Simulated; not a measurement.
# Cs2GeBr6, r2SCAN: a self-consistent calculation at fixed positions

Program: an electronic-structure code (development build), plane waves with its own PAW datasets. The cell is a known structure type with other elements put in, then strained and with its atoms displaced. It was generated, and needn't be a real material.

## Input

Lengths are in Å, energies in eV and positions fractional. Keys for the starting density, mixing and convergence are left out.

```yaml
crystal:
  lattice:
    - [0.024342, 5.154644, 5.157239]
    - [5.282245, -0.03492, 5.216501]
    - [5.186902, 5.118562, 0.060423]
  atoms:
    - { symbol: Cs, position: [0.273394, 0.220322, 0.22485] }
    - { symbol: Cs, position: [0.721246, 0.744484, 0.738275] }
    - { symbol: Ge, position: [0.016383, 0.013556, 0.958378] }
    - { symbol: Br, position: [0.755962, 0.239513, 0.234132] }
    - { symbol: Br, position: [0.245523, 0.793316, 0.166145] }
    - { symbol: Br, position: [0.206539, 0.792225, 0.774919] }
    - { symbol: Br, position: [0.828324, 0.243932, 0.722797] }
    - { symbol: Br, position: [0.286521, 0.253317, 0.759918] }
    - { symbol: Br, position: [0.831245, 0.731963, 0.198006] }
kpoints:
  mp_grid: { grid: [3, 3, 3], shift: [0.0, 0.5, 0.5] }
magnetization:
  spin_polarized: false
scf:
  occupations: { method: fermi_dirac }
  lower_state_search: "off"
hamiltonian:
  pseudopotentials: { kind: paw }
  xc: r2scan
basis:
  ecutwfc: 500
```

## Result

- Free energy: -32440.6653 eV per cell, -3604.5184 eV per atom (its zero depends on the PAW datasets)
- Energy extrapolated to zero smearing: -32440.6652 eV per cell
- Valence electrons: 74
- k-points at the start of the run: 14
- Spin: not polarised

Electrons near each atom are the smooth valence density's integral over a sphere (radii in Å: Cs 1.40, Ge 1.40, Br 1.40). The spheres may overlap, only waves up to 11 Å⁻¹ are summed, and the values aren't ionic charges.

| Atom | Electrons |
|---|---|
| Cs 1 | 6.72 |
| Cs 2 | 6.71 |
| Ge 3 | 13.59 |
| Br 4 | 6.11 |
| Br 5 | 6.27 |
| Br 6 | 6.41 |
| Br 7 | 6.26 |
| Br 8 | 6.14 |
| Br 9 | 6.19 |

Long-wave Fourier components of the smooth valence density, as its integral over the cell times exp(-iG·r), in electrons:

| h k l | d, Å | Re | Im |
|---|---|---|---|
| 0 1 0 | 6.051 | 16.1 | -1.39 |
| 1 1 1 | 5.997 | 16.2 | 1.13 |
| 1 0 0 | 5.960 | 16.1 | -2.37 |
| 0 0 1 | 5.905 | 17.8 | 4.08 |
| 0 1 1 | 5.221 | 10.3 | 4.89 |
| 1 1 0 | 5.156 | 10.0 | -3.72 |
| 1 0 1 | 5.154 | 11.3 | -2.31 |
| 1 2 1 | 3.712 | 10.9 | 3.93 |
| 1 -1 0 | 3.693 | 11.3 | -4.85 |
| 2 1 1 | 3.646 | 12.9 | 8.27 |
| 0 1 -1 | 3.644 | 11.6 | -0.23 |
| 1 1 2 | 3.643 | 11.0 | 3.84 |
| 1 0 -1 | 3.627 | 10.4 | -6.22 |
| 0 2 1 | 3.173 | 4.62 | 0.86 |

This state isn't known to be the ground state.
